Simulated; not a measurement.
# Co4F2, r2SCAN +U: a self-consistent calculation at fixed positions

Program: an electronic-structure code (development build), plane waves with its own PAW datasets. The cell is a known structure type with other elements put in, then strained and with its atoms displaced. It was generated, and needn't be a real material.

## Input

Lengths are in Å, energies in eV and positions fractional. Keys for the starting density, mixing and convergence are left out.

```yaml
crystal:
  lattice:
    - [2.994132, 0.003794, 0.016293]
    - [0.005824, 4.591714, -0.014575]
    - [0.024582, -0.014327, 4.501105]
  atoms:
    - { symbol: Co, position: [0.023405, 0.343013, 0.237876], spin: 3.0 }
    - { symbol: Co, position: [0.499296, 0.143645, 0.736902], spin: 3.0 }
    - { symbol: Co, position: [0.096167, 0.675563, 0.741166], spin: 3.0 }
    - { symbol: Co, position: [0.471796, 0.798712, 0.287472], spin: 3.0 }
    - { symbol: F, position: [0.983804, 0.996749, 0.011187], spin: 0.0 }
    - { symbol: F, position: [0.57475, 0.51012, 0.525315], spin: 0.0 }
kpoints:
  mp_grid: { grid: [6, 4, 4], shift: [0.5, 0.0, 0.5] }
magnetization:
  spin_polarized: true
scf:
  occupations: { method: fermi_dirac }
hamiltonian:
  pseudopotentials: { kind: paw }
  xc: r2scan
  hubbard:
    projectors: all-electron-ortho-atomic
    sites: [{ species: Co, l: d, u_eff: 2.48 }]
basis:
  ecutwfc: 500
```

## Result

- Free energy: -22134.8773 eV per cell, -3689.1462 eV per atom (its zero depends on the PAW datasets)
- Energy extrapolated to zero smearing: -22134.8524 eV per cell
- Valence electrons: 82
- k-points at the start of the run: 48
- Spin: collinear
- Total spin moment of the cell: about 7.6 μB

Electrons near each atom are the smooth valence density's integral over a sphere (radii in Å: Co 1.39, F 0.96). The spheres may overlap, only waves up to 11 Å⁻¹ are summed, and the values aren't ionic charges. The spin moments are the program's own, from other spheres that don't overlap.

| Atom | Electrons | Spin moment, μB |
|---|---|---|
| Co 1 | 16.76 | 1.76 |
| Co 2 | 16.75 | 1.80 |
| Co 3 | 17.13 | 1.76 |
| Co 4 | 17.24 | 1.63 |
| F 5 | 6.90 | 0.04 |
| F 6 | 7.00 | 0.05 |

Long-wave Fourier components of the smooth valence density, as its integral over the cell times exp(-iG·r), in electrons:

| h k l | d, Å | Re | Im |
|---|---|---|---|
| 0 1 0 | 4.592 | -1.17 | 3.91 |
| 0 0 1 | 4.501 | -4.26 | 0.91 |
| 0 1 -1 | 3.224 | 9.16 | -8.13 |
| 0 1 1 | 3.204 | 8.68 | 0.50 |
| 1 0 0 | 2.994 | -1.59 | -8.35 |
| 1 1 0 | 2.511 | -5.68 | -1.44 |
| 1 0 1 | 2.506 | 15.6 | -4.29 |
| 1 -1 0 | 2.505 | -18.0 | 4.49 |
| 1 0 -1 | 2.480 | 10.3 | 2.39 |
| 0 2 0 | 2.296 | -12.8 | -3.46 |
| 0 0 2 | 2.250 | -32.3 | -1.76 |
| 1 -1 1 | 2.201 | 34.1 | -4.49 |
| 1 1 1 | 2.198 | -34.9 | 6.74 |
| 1 1 -1 | 2.188 | 36.5 | -0.12 |

This state isn't known to be the ground state.
